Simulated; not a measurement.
# Pb2Co3S2, ωPBEh: a self-consistent calculation at fixed positions

Program: an electronic-structure code (development build), plane waves with its own PAW datasets. The cell is a known structure type with other elements put in, then strained and with its atoms displaced. It was generated, and needn't be a real material.

## Input

Lengths are in Å, energies in eV and positions fractional. Keys for the starting density, mixing and convergence are left out.

```yaml
crystal:
  lattice:
    - [2.681817, -1.59738, -4.407642]
    - [-0.089006, 3.331546, -4.510504]
    - [2.710776, 1.511324, 4.4558]
  atoms:
    - { symbol: Pb, position: [0.989048, 0.996917, 0.989652] }
    - { symbol: Pb, position: [0.50116, 0.489843, 0.494856] }
    - { symbol: Co, position: [0.503788, 0.995321, 0.496807] }
    - { symbol: Co, position: [0.01056, 0.524944, 0.529405] }
    - { symbol: Co, position: [0.0027, 0.991738, 0.485933] }
    - { symbol: S, position: [0.277621, 0.28801, 0.857125] }
    - { symbol: S, position: [0.712817, 0.721544, 0.130194] }
kpoints:
  mp_grid: { grid: [2, 2, 3], shift: [0, 0, 0] }
magnetization:
  spin_polarized: false
scf:
  occupations: { method: fermi_dirac }
hamiltonian:
  pseudopotentials: { kind: paw }
  xc: wpbeh
basis:
  ecutwfc: 420
```

## Result

The hybrid ran on the mesh above. Its free energy and density were then corrected to a 4×4×4 mesh, by adding the change that a PBE run showed between the two meshes.

- Free energy: -40975.7074 eV per cell, -5853.6725 eV per atom (its zero depends on the PAW datasets)
- Valence electrons: 91
- k-points at the start of the run: 8
- Spin: not polarised

Electrons near each atom are the smooth valence density's integral over a sphere (radii in Å: Pb 1.40, Co 1.39, S 1.32). The spheres may overlap, only waves up to 11 Å⁻¹ are summed, and the values aren't ionic charges.

| Atom | Electrons |
|---|---|
| Pb 1 | 12.07 |
| Pb 2 | 12.06 |
| Co 3 | 16.88 |
| Co 4 | 16.86 |
| Co 5 | 17.01 |
| S 6 | 5.50 |
| S 7 | 5.50 |

Long-wave Fourier components of the smooth valence density, as its integral over the cell times exp(-iG·r), in electrons:

| h k l | d, Å | Re | Im |
|---|---|---|---|
| 0 1 0 | 4.634 | 13.3 | 3.14 |
| 1 0 0 | 4.459 | 13.0 | -0.16 |
| 1 1 -1 | 4.456 | 12.3 | 0.10 |
| 0 0 1 | 4.398 | -38.4 | 1.66 |
| 0 1 -1 | 3.947 | -1.83 | 1.11 |
| 1 0 -1 | 3.883 | -1.69 | -1.08 |
| 1 1 0 | 3.823 | -1.87 | 4.87 |
| 1 -1 0 | 2.825 | 6.36 | -1.17 |
| 1 2 -1 | 2.800 | 6.36 | 3.17 |
| 0 1 1 | 2.749 | 3.50 | -5.11 |
| 1 1 -2 | 2.714 | 3.59 | -3.58 |
| 2 1 -1 | 2.700 | 5.48 | 0.74 |
| 1 0 1 | 2.695 | 4.18 | 3.31 |
| 0 2 -1 | 2.427 | -34.2 | 0.24 |

This state isn't known to be the ground state.
